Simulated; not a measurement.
# Sb12Ir4, BLYP: a self-consistent calculation at fixed positions

Program: an electronic-structure code (development build), plane waves with its own PAW datasets. The cell matches entry 2310426 of the Crystallography Open Database, at 0.985 times its volume per atom.

## Input

Lengths are in Å, energies in eV and positions fractional. Keys for the starting density, mixing and convergence are left out.

```yaml
crystal:
  lattice:
    - [-4.600983, 4.600983, 4.600983]
    - [4.600983, -4.600983, 4.600983]
    - [4.600983, 4.600983, -4.600983]
  atoms:
    - { symbol: Sb, position: [0.5, 0.157, 0.343] }
    - { symbol: Sb, position: [0.814, 0.157, 0.657] }
    - { symbol: Sb, position: [0.5, 0.843, 0.657] }
    - { symbol: Sb, position: [0.186, 0.843, 0.343] }
    - { symbol: Sb, position: [0.343, 0.5, 0.157] }
    - { symbol: Sb, position: [0.657, 0.814, 0.157] }
    - { symbol: Sb, position: [0.657, 0.5, 0.843] }
    - { symbol: Sb, position: [0.343, 0.186, 0.843] }
    - { symbol: Sb, position: [0.157, 0.343, 0.5] }
    - { symbol: Sb, position: [0.157, 0.657, 0.814] }
    - { symbol: Sb, position: [0.843, 0.657, 0.5] }
    - { symbol: Sb, position: [0.843, 0.343, 0.186] }
    - { symbol: Ir, position: [0.5, 0.5, 0.5] }
    - { symbol: Ir, position: [0.0, 0.0, 0.5] }
    - { symbol: Ir, position: [0.5, 0.0, 0.0] }
    - { symbol: Ir, position: [0.0, 0.5, 0.0] }
kpoints:
  mp_grid: { grid: [3, 3, 3], shift: [0.0, 0.0, 0.0] }
magnetization:
  spin_polarized: false
scf:
  occupations: { method: methfessel_paxton, width: 0.0131 }
  lower_state_search: "off"
hamiltonian:
  pseudopotentials: { kind: paw }
  xc: blyp
basis:
  ecutwfc: 420
```

## Result

- Free energy: -125860.4602 eV per cell, -7866.2788 eV per atom (its zero depends on the PAW datasets)
- Energy extrapolated to zero smearing: -125860.4601 eV per cell
- Valence electrons: 248
- k-points at the start of the run: 4
- Spin: not polarised

Electrons near each atom are the smooth valence density's integral over a sphere (radii in Å: Sb 1.40, Ir 1.40). The spheres may overlap, only waves up to 11 Å⁻¹ are summed, and the values aren't ionic charges.

| Atom | Electrons |
|---|---|
| Sb 1 | 13.28 |
| Sb 2 | 13.28 |
| Sb 3 | 13.28 |
| Sb 4 | 13.28 |
| Sb 5 | 13.28 |
| Sb 6 | 13.28 |
| Sb 7 | 13.28 |
| Sb 8 | 13.28 |
| Sb 9 | 13.28 |
| Sb 10 | 13.28 |
| Sb 11 | 13.28 |
| Sb 12 | 13.28 |
| Ir 13 | 16.30 |
| Ir 14 | 16.30 |
| Ir 15 | 16.30 |
| Ir 16 | 16.30 |

Long-wave Fourier components of the smooth valence density, as its integral over the cell times exp(-iG·r), in electrons:

| h k l | d, Å | Re | Im |
|---|---|---|---|
| 0 0 1 | 6.507 | -15.9 | 0.00 |
| 0 1 0 | 6.507 | -15.9 | 0.00 |
| 0 1 -1 | 6.507 | -15.9 | 0.00 |
| 1 0 0 | 6.507 | -15.9 | 0.00 |
| 1 0 -1 | 6.507 | -15.9 | 0.00 |
| 1 -1 0 | 6.507 | -15.9 | 0.00 |
| 1 1 -1 | 4.601 | -43.8 | 0.00 |
| 1 -1 1 | 4.601 | -43.8 | 0.00 |
| 1 -1 -1 | 4.601 | -43.8 | 0.00 |
| 0 1 1 | 3.757 | -12.8 | 0.00 |
| 0 1 -2 | 3.757 | -12.8 | 0.00 |
| 0 2 -1 | 3.757 | -12.8 | 0.00 |
| 1 0 1 | 3.757 | -12.8 | 0.00 |
| 1 0 -2 | 3.757 | -12.8 | 0.00 |

This state isn't known to be the ground state.
